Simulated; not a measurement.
# Si4Tb2Ru2, r2SCAN: a self-consistent calculation at fixed positions

Program: an electronic-structure code (development build), plane waves with its own PAW datasets. The cell is a known structure type with other elements put in, at an estimated volume. It was generated, and needn't be a real material.

## Input

Lengths are in Å, energies in eV and positions fractional. Keys for the starting density, mixing and convergence are left out.

```yaml
crystal:
  lattice:
    - [4.130828, 0.0, 0.0]
    - [2.065414, -8.321967, 0.0]
    - [0.0, 0.0, -4.060294]
  atoms:
    - { symbol: Si, position: [0.2638, 0.4724, 0.25] }
    - { symbol: Si, position: [0.7362, 0.5276, 0.75] }
    - { symbol: Tb, position: [0.1117, 0.7766, 0.75] }
    - { symbol: Tb, position: [0.8883, 0.2234, 0.25] }
    - { symbol: Si, position: [0.4456, 0.1088, 0.75] }
    - { symbol: Si, position: [0.5544, 0.8912, 0.25] }
    - { symbol: Ru, position: [0.6827, 0.6346, 0.25] }
    - { symbol: Ru, position: [0.3173, 0.3654, 0.75] }
kpoints:
  mp_grid: { grid: [5, 2, 5], shift: [0.5, 0.0, 0.0] }
magnetization:
  spin_polarized: false
scf:
  occupations: { method: fermi_dirac }
  lower_state_search: standard
hamiltonian:
  pseudopotentials: { kind: paw }
  xc: r2scan
basis:
  ecutwfc: 500
```

## Result

- Free energy: -34244.2681 eV per cell, -4280.5335 eV per atom (its zero depends on the PAW datasets)
- Energy extrapolated to zero smearing: -34244.1255 eV per cell
- Valence electrons: 86
- k-points at the start of the run: 18
- Spin: not polarised

Electrons near each atom are the smooth valence density's integral over a sphere (radii in Å: Si 1.40, Tb 1.40, Ru 1.40). The spheres may overlap, only waves up to 11 Å⁻¹ are summed, and the values aren't ionic charges.

| Atom | Electrons |
|---|---|
| Si 1 | 4.18 |
| Si 2 | 4.18 |
| Tb 3 | 16.84 |
| Tb 4 | 16.84 |
| Si 5 | 3.67 |
| Si 6 | 3.67 |
| Ru 7 | 15.98 |
| Ru 8 | 15.98 |

Long-wave Fourier components of the smooth valence density, as the integral over the cell of the density times exp(-iG·r), in electrons:

| h k l | d, Å | Re | Im |
|---|---|---|---|
| 0 1 0 | 8.322 | -15.4 | 0.00 |
| 0 2 0 | 4.161 | -25.2 | 0.00 |
| 1 0 0 | 4.009 | 7.36 | 0.00 |
| 1 1 0 | 4.009 | 7.34 | 0.00 |
| 0 1 1 | 3.649 | -7.46 | 0.00 |
| 0 1 -1 | 3.649 | 7.46 | 0.00 |
| 1 2 0 | 3.313 | 6.92 | 0.00 |
| 1 -1 0 | 3.313 | 6.92 | 0.00 |
| 0 2 1 | 2.906 | -23.5 | 0.00 |
| 0 2 -1 | 2.906 | 23.5 | 0.00 |
| 1 0 1 | 2.853 | 30.0 | 0.00 |
| 1 0 -1 | 2.853 | -30.0 | 0.00 |
| 1 1 1 | 2.853 | -30.0 | 0.00 |
| 1 1 -1 | 2.853 | 30.0 | 0.00 |

This state isn't known to be the ground state. Spin polarisation was switched off, and a magnetic state may lie much lower.
